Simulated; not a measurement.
# O7Cu3YBa2, PBE: a self-consistent calculation at fixed positions

Program: an electronic-structure code (development build), plane waves with its own PAW datasets. The cell matches entry 1530713 of the Crystallography Open Database, at 0.985 times its volume per atom.

## Input

Lengths are in Å, energies in eV and positions fractional. Keys for the starting density, mixing and convergence are left out.

```yaml
crystal:
  lattice:
    - [3.79833899, 0.0, 0.0]
    - [0.0, 3.86240568, 0.0]
    - [0.0, 0.0, 11.57876103]
  atoms:
    - { symbol: O, position: [0.5, 0.0, 0.3782], spin: 0.0 }
    - { symbol: O, position: [0.5, 0.0, 0.6218], spin: 0.0 }
    - { symbol: Cu, position: [0.0, 0.0, 0.0], spin: 1.0 }
    - { symbol: O, position: [0.0, 0.5, 0.3768], spin: 0.0 }
    - { symbol: O, position: [0.0, 0.5, 0.6232], spin: 0.0 }
    - { symbol: Cu, position: [0.0, 0.0, 0.3547], spin: 1.0 }
    - { symbol: Cu, position: [0.0, 0.0, 0.6453], spin: 1.0 }
    - { symbol: "Y", position: [0.5, 0.5, 0.5], spin: 0.0 }
    - { symbol: Ba, position: [0.5, 0.5, 0.185], spin: 0.0 }
    - { symbol: Ba, position: [0.5, 0.5, 0.815], spin: 0.0 }
    - { symbol: O, position: [0.0, 0.0, 0.1606], spin: 0.0 }
    - { symbol: O, position: [0.0, 0.0, 0.8394], spin: 0.0 }
    - { symbol: O, position: [0.0, 0.5, 0.0], spin: 0.0 }
kpoints:
  mp_grid: { grid: [5, 5, 2], shift: [0.5, 0.0, 0.0] }
magnetization:
  spin_polarized: true
scf:
  occupations: { method: fermi_dirac }
hamiltonian:
  pseudopotentials: { kind: paw }
  xc: pbe
basis:
  ecutwfc: 420
```

## Result

- Free energy: -39601.5868 eV per cell, -3046.2759 eV per atom (its zero depends on the PAW datasets)
- Energy extrapolated to zero smearing: -39601.5289 eV per cell
- Valence electrons: 130
- k-points at the start of the run: 18
- Spin: collinear, with every site's spin moment under 0.01 μB

Electrons near each atom are the smooth valence density's integral over a sphere (radii in Å: O 0.95, Cu 1.40, Y 1.40, Ba 1.40). The spheres may overlap, only waves up to 11 Å⁻¹ are summed, and the values aren't ionic charges.

| Atom | Electrons |
|---|---|
| O 1 | 5.70 |
| O 2 | 5.70 |
| Cu 3 | 19.39 |
| O 4 | 5.70 |
| O 5 | 5.70 |
| Cu 6 | 19.24 |
| Cu 7 | 19.24 |
| Y 8 | 9.01 |
| Ba 9 | 7.39 |
| Ba 10 | 7.39 |
| O 11 | 5.64 |
| O 12 | 5.64 |
| O 13 | 5.60 |

Long-wave Fourier components of the smooth valence density, as its integral over the cell times exp(-iG·r), in electrons:

| h k l | d, Å | Re | Im |
|---|---|---|---|
| 0 0 1 | 11.579 | -11.9 | 0.00 |
| 0 0 2 | 5.789 | 8.71 | 0.00 |
| 0 1 0 | 3.862 | 35.8 | 0.00 |
| 0 0 3 | 3.860 | 37.3 | 0.00 |
| 1 0 0 | 3.798 | 46.1 | 0.00 |
| 0 1 1 | 3.664 | -0.58 | 0.00 |
| 0 1 -1 | 3.664 | -0.58 | 0.00 |
| 1 0 1 | 3.609 | 9.61 | 0.00 |
| 1 0 -1 | 3.609 | 9.61 | 0.00 |
| 0 1 2 | 3.213 | -1.65 | 0.00 |
| 0 1 -2 | 3.213 | -1.65 | 0.00 |
| 1 0 2 | 3.176 | 7.38 | 0.00 |
| 1 0 -2 | 3.176 | 7.38 | 0.00 |
| 0 0 4 | 2.895 | -24.7 | 0.00 |

This state isn't known to be the ground state.
